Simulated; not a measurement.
# LiRhF6, PBEsol +U: a self-consistent calculation at fixed positions

Program: an electronic-structure code (development build), plane waves with its own PAW datasets. The cell matches entry 1531406 of the Crystallography Open Database, at 0.993 times its volume per atom.

## Input

Lengths are in Å, energies in eV and positions fractional. Keys for the starting density, mixing and convergence are left out.

```yaml
crystal:
  lattice:
    - [2.50442, 4.337779, 0.0]
    - [-2.50442, 4.337779, 0.0]
    - [0.0, -2.891853, 4.509391]
  atoms:
    - { symbol: Li, position: [0.5, 0.5, 0.5] }
    - { symbol: Rh, position: [0.0, 0.0, 0.0] }
    - { symbol: F, position: [0.2352, 0.8902, 0.7615] }
    - { symbol: F, position: [0.6361, 0.2352, 0.7615] }
    - { symbol: F, position: [0.8902, 0.6361, 0.7615] }
    - { symbol: F, position: [0.7648, 0.1098, 0.2385] }
    - { symbol: F, position: [0.3639, 0.7648, 0.2385] }
    - { symbol: F, position: [0.1098, 0.3639, 0.2385] }
kpoints:
  mp_grid: { grid: [4, 4, 4], shift: [0.0, 0.0, 0.0] }
magnetization:
  spin_polarized: true
scf:
  occupations: { method: fermi_dirac }
hamiltonian:
  pseudopotentials: { kind: paw }
  xc: pbesol
  hubbard:
    projectors: all-electron-ortho-atomic
    sites: [{ species: Rh, l: d, u_eff: 2.18 }]
    double_counting: amf
basis:
  ecutwfc: 420
```

## Result

- Free energy: -11342.7802 eV per cell, -1417.8475 eV per atom (its zero depends on the PAW datasets)
- Energy extrapolated to zero smearing: -11342.7258 eV per cell
- Valence electrons: 62
- k-points at the start of the run: 36 (the crystal's symmetry wasn't imposed)
- Spin: collinear
- Total spin moment of the cell: about 2.0 μB

Electrons near each atom are the smooth valence density's integral over a sphere (radii in Å: Li 1.40, Rh 1.40, F 0.96). The spheres may overlap, only waves up to 11 Å⁻¹ are summed, and the values aren't ionic charges. The spin moments are the program's own, from other spheres that don't overlap.

| Atom | Electrons | Spin moment, μB |
|---|---|---|
| Li 1 | 3.29 | 0.00 |
| Rh 2 | 17.60 | 0.85 |
| F 3 | 6.69 | 0.13 |
| F 4 | 6.69 | 0.13 |
| F 5 | 6.69 | 0.14 |
| F 6 | 6.69 | 0.13 |
| F 7 | 6.69 | 0.13 |
| F 8 | 6.69 | 0.14 |

Eigenvalues of the Hubbard occupation matrices (spin up; spin down):

- Rh 2 4d: 0.45 0.45 0.98 0.99 0.99; 0.45 0.45 0.52 0.56 0.89

Long-wave Fourier components of the smooth valence density, as its integral over the cell times exp(-iG·r), in electrons:

| h k l | d, Å | Re | Im |
|---|---|---|---|
| 0 0 1 | 4.509 | 13.7 | 0.00 |
| 0 1 0 | 4.131 | 13.0 | 0.00 |
| 1 0 0 | 4.131 | 13.0 | 0.00 |
| 1 1 -1 | 4.131 | 13.0 | 0.00 |
| 0 1 -1 | 3.651 | 18.5 | 0.00 |
| 1 0 -1 | 3.651 | 18.6 | 0.00 |
| 1 1 0 | 3.651 | 18.6 | 0.00 |
| 0 1 1 | 2.667 | 7.22 | 0.00 |
| 1 0 1 | 2.667 | 7.20 | 0.00 |
| 1 1 -2 | 2.667 | 7.14 | 0.00 |
| 1 -1 0 | 2.504 | -3.08 | 0.00 |
| 1 2 -1 | 2.504 | -3.11 | 0.00 |
| 2 1 -1 | 2.504 | -3.10 | 0.00 |
| 0 1 -2 | 2.296 | 4.97 | 0.00 |

This state isn't known to be the ground state.
